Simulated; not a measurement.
# Pr4Br2N6C2, a composed functional: a self-consistent calculation at fixed positions

Program: an electronic-structure code (development build), plane waves with its own PAW datasets. The cell is a known structure type with other elements put in, at an estimated volume. It was generated, and needn't be a real material.

## Input

Lengths are in Å, energies in eV and positions fractional. Keys for the starting density, mixing and convergence are left out.

```yaml
crystal:
  lattice:
    - [6.67797, 4.769185, 0.0]
    - [6.67797, -4.769185, 0.0]
    - [0.0, 0.0, -3.945026]
  atoms:
    - { symbol: Pr, position: [0.3624, 0.3624, 0.0] }
    - { symbol: Pr, position: [0.6376, 0.6376, 0.0] }
    - { symbol: Pr, position: [0.21059, 0.78941, 0.5] }
    - { symbol: Pr, position: [0.78941, 0.21059, 0.5] }
    - { symbol: Br, position: [0.1225, 0.1225, 0.0] }
    - { symbol: Br, position: [0.8775, 0.8775, 0.0] }
    - { symbol: "N", position: [0.3428, 0.6572, 0.0] }
    - { symbol: "N", position: [0.6572, 0.3428, 0.0] }
    - { symbol: "N", position: [0.4948, 0.1528, 0.5] }
    - { symbol: "N", position: [0.5052, 0.8472, 0.5] }
    - { symbol: "N", position: [0.1528, 0.4948, 0.5] }
    - { symbol: "N", position: [0.8472, 0.5052, 0.5] }
    - { symbol: C, position: [0.5, 0.0, 0.5] }
    - { symbol: C, position: [0.0, 0.5, 0.5] }
kpoints:
  mp_grid: { grid: [3, 3, 5], shift: [0.5, 0.5, 0.0] }
magnetization:
  spin_polarized: false
scf:
  occupations: { method: fermi_dirac }
  lower_state_search: "off"
hamiltonian:
  pseudopotentials: { kind: paw }
  xc: { exchange: b88, correlation: lyp }
basis:
  ecutwfc: 420
```

## Result

- Free energy: -36238.2515 eV per cell, -2588.4465 eV per atom (its zero depends on the PAW datasets)
- Energy extrapolated to zero smearing: -36237.3653 eV per cell
- Valence electrons: 104
- k-points at the start of the run: 12
- Spin: not polarised

Electrons near each atom are the smooth valence density's integral over a sphere (radii in Å: Pr 1.40, Br 1.40, N 1.02, C 1.06). The spheres may overlap, only waves up to 11 Å⁻¹ are summed, and the values aren't ionic charges.

| Atom | Electrons |
|---|---|
| Pr 1 | 10.45 |
| Pr 2 | 10.45 |
| Pr 3 | 10.47 |
| Pr 4 | 10.47 |
| Br 5 | 6.15 |
| Br 6 | 6.15 |
| N 7 | 4.86 |
| N 8 | 4.86 |
| N 9 | 5.33 |
| N 10 | 5.33 |
| N 11 | 5.33 |
| N 12 | 5.33 |
| C 13 | 5.15 |
| C 14 | 5.15 |

Long-wave Fourier components of the smooth valence density, as its integral over the cell times exp(-iG·r), in electrons:

| h k l | d, Å | Re | Im |
|---|---|---|---|
| 0 1 0 | 7.762 | -9.62 | 0.00 |
| 1 0 0 | 7.762 | -9.62 | 0.00 |
| 1 1 0 | 6.678 | 9.68 | 0.00 |
| 1 -1 0 | 4.769 | -7.20 | 0.00 |
| 1 2 0 | 4.034 | 14.4 | 0.00 |
| 2 1 0 | 4.034 | 14.4 | 0.00 |
| 0 0 1 | 3.945 | -4.78 | 0.00 |
| 0 2 0 | 3.881 | -8.14 | 0.00 |
| 2 0 0 | 3.881 | -8.14 | 0.00 |
| 0 1 1 | 3.517 | -8.02 | 0.00 |
| 0 1 -1 | 3.517 | -8.02 | 0.00 |
| 1 0 1 | 3.517 | -8.02 | 0.00 |
| 1 0 -1 | 3.517 | -8.02 | 0.00 |
| 1 1 1 | 3.397 | 6.85 | 0.00 |

This state isn't known to be the ground state.
